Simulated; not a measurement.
# Ga4As4H2Al2Sr, a composed functional: a self-consistent calculation at fixed positions

Program: an electronic-structure code (development build), plane waves with its own PAW datasets. The cell is a stack of two films. It was generated, and needn't be a real material.

## Input

Lengths are in Å, energies in eV and positions fractional. Keys for the starting density, mixing and convergence are left out.

```yaml
crystal:
  lattice:
    - [4.232922, 0.00772, -0.005962]
    - [2.123144, 3.680045, 0.013284]
    - [-0.024073, 0.075834, 17.077278]
  atoms:
    - { symbol: Ga, position: [0.496461, 0.554513, 0.060939] }
    - { symbol: Ga, position: [0.854439, 0.901653, 0.234662] }
    - { symbol: Ga, position: [0.194346, 0.220574, 0.397509] }
    - { symbol: Ga, position: [0.523348, 0.570897, 0.570363] }
    - { symbol: As, position: [0.855048, 0.89763, 0.10214] }
    - { symbol: As, position: [0.157064, 0.247252, 0.270617] }
    - { symbol: As, position: [0.513656, 0.562553, 0.439564] }
    - { symbol: As, position: [0.854128, 0.899973, 0.603611] }
    - { symbol: H, position: [0.281725, 0.632452, 0.803561] }
    - { symbol: H, position: [0.612822, 0.961139, 0.746113] }
    - { symbol: Al, position: [0.274436, 0.648688, 0.917676] }
    - { symbol: Al, position: [0.6135, 0.958522, 0.943439] }
    - { symbol: Sr, position: [0.942211, 0.298836, 0.776649] }
kpoints:
  mp_grid: { grid: [5, 5, 1], shift: [0.5, 0.5, 0.5] }
magnetization:
  spin_polarized: false
scf:
  occupations: { method: gaussian, width: 0.0253 }
  lower_state_search: "off"
hamiltonian:
  pseudopotentials: { kind: paw }
  xc: { exchange: { pbe: 0.31, b88: 0.69 }, correlation: pbe }
basis:
  ecutwfc: 420
```

## Result

- Free energy: -39276.4950 eV per cell, -3021.2688 eV per atom (its zero depends on the PAW datasets)
- Energy extrapolated to zero smearing: -39276.4937 eV per cell
- Valence electrons: 130
- k-points at the start of the run: 13
- Spin: not polarised

Electrons near each atom are the smooth valence density's integral over a sphere (radii in Å: Ga 1.40, As 1.40, H 0.66, Al 1.40, Sr 1.40). The spheres may overlap, only waves up to 11 Å⁻¹ are summed, and the values aren't ionic charges.

| Atom | Electrons |
|---|---|
| Ga 1 | 12.07 |
| Ga 2 | 12.24 |
| Ga 3 | 12.32 |
| Ga 4 | 12.26 |
| As 5 | 14.29 |
| As 6 | 14.37 |
| As 7 | 14.28 |
| As 8 | 14.07 |
| H 9 | 0.64 |
| H 10 | 0.61 |
| Al 11 | 2.30 |
| Al 12 | 2.17 |
| Sr 13 | 8.03 |

Long-wave Fourier components of the smooth valence density, as its integral over the cell times exp(-iG·r), in electrons:

| h k l | d, Å | Re | Im |
|---|---|---|---|
| 0 0 1 | 17.077 | -17.2 | -25.8 |
| 0 0 2 | 8.538 | 5.45 | -15.2 |
| 0 0 3 | 5.692 | -0.92 | -3.49 |
| 0 0 4 | 4.269 | -4.42 | -20.1 |
| 0 1 0 | 3.676 | -1.49 | 6.57 |
| 1 1 0 | 3.674 | 11.0 | 3.25 |
| 1 0 0 | 3.663 | 2.08 | 10.6 |
| 0 1 1 | 3.600 | 1.90 | -1.58 |
| 1 1 1 | 3.593 | 4.25 | 23.3 |
| 1 1 -1 | 3.591 | -3.74 | 2.08 |
| 0 1 -1 | 3.587 | 14.4 | 12.2 |
| 1 0 -1 | 3.586 | 16.3 | 13.3 |
| 1 0 1 | 3.576 | -1.75 | 0.26 |
| 0 0 5 | 3.415 | 17.3 | -22.9 |

This state isn't known to be the ground state.
